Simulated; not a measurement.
# I2Hg6, a composed functional: a self-consistent calculation at fixed positions

Program: an electronic-structure code (development build), plane waves with its own PAW datasets. The cell is a known structure type with other elements put in, at an estimated volume. It was generated, and needn't be a real material.

## Input

Lengths are in Å, energies in eV and positions fractional. Keys for the starting density, mixing and convergence are left out.

```yaml
crystal:
  lattice:
    - [3.456594, 5.986993, 0.0]
    - [-3.456594, 5.986993, 0.0]
    - [0.0, 0.0, 5.147106]
  atoms:
    - { symbol: I, position: [0.3333, 0.3334, 0.25] }
    - { symbol: I, position: [0.6666, 0.6667, 0.75] }
    - { symbol: Hg, position: [0.833, 0.833, 0.25] }
    - { symbol: Hg, position: [0.167, 0.666, 0.75] }
    - { symbol: Hg, position: [0.334, 0.833, 0.25] }
    - { symbol: Hg, position: [0.167, 0.167, 0.75] }
    - { symbol: Hg, position: [0.833, 0.334, 0.25] }
    - { symbol: Hg, position: [0.666, 0.167, 0.75] }
kpoints:
  mp_grid: { grid: [2, 2, 2], shift: [0, 0, 0] }
magnetization:
  spin_polarized: false
scf:
  occupations: { method: fermi_dirac }
hamiltonian:
  pseudopotentials: { kind: paw }
  xc: { preset: r2scan0, exx: 0.274 }
basis:
  ecutwfc: 500
```

## Result

The hybrid ran on the mesh above. Its free energy and density were then corrected to a 3×3×4 mesh, by adding the change that an r2SCAN run showed between the two meshes.

- Free energy: -98004.1675 eV per cell, -12250.5209 eV per atom (its zero depends on the PAW datasets)
- Valence electrons: 154
- k-points at the start of the run: 6
- Spin: not polarised

Electrons near each atom are the smooth valence density's integral over a sphere (radii in Å: I 1.40, Hg 1.40). The spheres may overlap, only waves up to 11 Å⁻¹ are summed, and the values aren't ionic charges.

| Atom | Electrons |
|---|---|
| I 1 | 15.03 |
| I 2 | 15.03 |
| Hg 3 | 18.54 |
| Hg 4 | 18.54 |
| Hg 5 | 18.54 |
| Hg 6 | 18.54 |
| Hg 7 | 18.54 |
| Hg 8 | 18.54 |

Long-wave Fourier components of the smooth valence density, as its integral over the cell times exp(-iG·r), in electrons:

| h k l | d, Å | Re | Im |
|---|---|---|---|
| 0 1 0 | 5.987 | 2.71 | 0.00 |
| 1 0 0 | 5.987 | 2.71 | 0.00 |
| 1 1 0 | 5.987 | 2.72 | 0.00 |
| 0 1 1 | 3.903 | 4.89 | 0.01 |
| 0 1 -1 | 3.903 | -4.89 | -0.01 |
| 1 0 1 | 3.903 | 4.89 | -0.01 |
| 1 0 -1 | 3.903 | -4.89 | 0.01 |
| 1 1 1 | 3.903 | -4.88 | 0.00 |
| 1 1 -1 | 3.903 | 4.88 | 0.00 |
| 1 -1 0 | 3.457 | -5.37 | 0.01 |
| 1 2 0 | 3.457 | -5.37 | -0.01 |
| 2 1 0 | 3.457 | -5.37 | 0.01 |
| 0 2 0 | 2.994 | -47.6 | 0.01 |
| 2 0 0 | 2.994 | -47.6 | -0.01 |

This state isn't known to be the ground state.
